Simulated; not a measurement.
# Pb2W2F8, r2SCAN: a self-consistent calculation at fixed positions

Program: an electronic-structure code (development build), plane waves with its own PAW datasets. The cell is a known structure type with other elements put in, at an estimated volume. It was generated, and needn't be a real material.

## Input

Lengths are in Å, energies in eV and positions fractional. Keys for the starting density, mixing and convergence are left out.

```yaml
crystal:
  lattice:
    - [0.0, 5.70680138, 0.0]
    - [5.70680138, 0.0, 0.0]
    - [2.85340119, 2.85340119, -6.28626782]
  atoms:
    - { symbol: Pb, position: [0.875, 0.625, 0.75] }
    - { symbol: Pb, position: [0.125, 0.375, 0.25] }
    - { symbol: W, position: [0.375, 0.125, 0.75] }
    - { symbol: W, position: [0.625, 0.875, 0.25] }
    - { symbol: F, position: [0.157, 0.2817, 0.9142] }
    - { symbol: F, position: [0.7817, 0.9288, 0.4142] }
    - { symbol: F, position: [0.4288, 0.8041, 0.9142] }
    - { symbol: F, position: [0.3041, 0.657, 0.4142] }
    - { symbol: F, position: [0.843, 0.7183, 0.0858] }
    - { symbol: F, position: [0.2183, 0.0712, 0.5858] }
    - { symbol: F, position: [0.5712, 0.1959, 0.0858] }
    - { symbol: F, position: [0.6959, 0.343, 0.5858] }
kpoints:
  mp_grid: { grid: [4, 4, 3], shift: [0.0, 0.0, 0.0] }
magnetization:
  spin_polarized: false
scf:
  occupations: { method: fermi_dirac }
  lower_state_search: "off"
hamiltonian:
  pseudopotentials: { kind: paw }
  xc: r2scan
basis:
  ecutwfc: 500
```

## Result

- Free energy: -51106.3434 eV per cell, -4258.8619 eV per atom (its zero depends on the PAW datasets)
- Energy extrapolated to zero smearing: -51106.0894 eV per cell
- Valence electrons: 112
- k-points at the start of the run: 26
- Spin: not polarised

Electrons near each atom are the smooth valence density's integral over a sphere (radii in Å: Pb 1.40, W 1.40, F 0.96). The spheres may overlap, only waves up to 11 Å⁻¹ are summed, and the values aren't ionic charges.

| Atom | Electrons |
|---|---|
| Pb 1 | 11.80 |
| Pb 2 | 11.80 |
| W 3 | 13.24 |
| W 4 | 13.24 |
| F 5 | 6.78 |
| F 6 | 6.78 |
| F 7 | 6.78 |
| F 8 | 6.78 |
| F 9 | 6.78 |
| F 10 | 6.78 |
| F 11 | 6.78 |
| F 12 | 6.78 |

Long-wave Fourier components of the smooth valence density, as its integral over the cell times exp(-iG·r), in electrons:

| h k l | d, Å | Re | Im |
|---|---|---|---|
| 0 1 0 | 5.197 | 6.18 | 0.00 |
| 0 1 1 | 5.197 | 6.18 | 0.00 |
| 1 0 0 | 5.197 | -6.18 | 0.00 |
| 1 0 1 | 5.197 | 6.18 | 0.00 |
| 1 1 0 | 3.396 | -34.2 | 0.00 |
| 1 -1 1 | 3.396 | 34.2 | 0.00 |
| 1 -1 -1 | 3.396 | -34.2 | 0.00 |
| 1 1 2 | 3.396 | 34.2 | 0.00 |
| 0 1 -1 | 3.378 | -9.62 | 0.00 |
| 1 0 -1 | 3.378 | -9.62 | 0.00 |
| 0 1 2 | 3.378 | -9.62 | 0.00 |
| 1 0 2 | 3.378 | 9.62 | 0.00 |
| 0 0 2 | 3.143 | -9.84 | 0.00 |
| 0 2 1 | 2.853 | 4.31 | 0.00 |

This state isn't known to be the ground state.
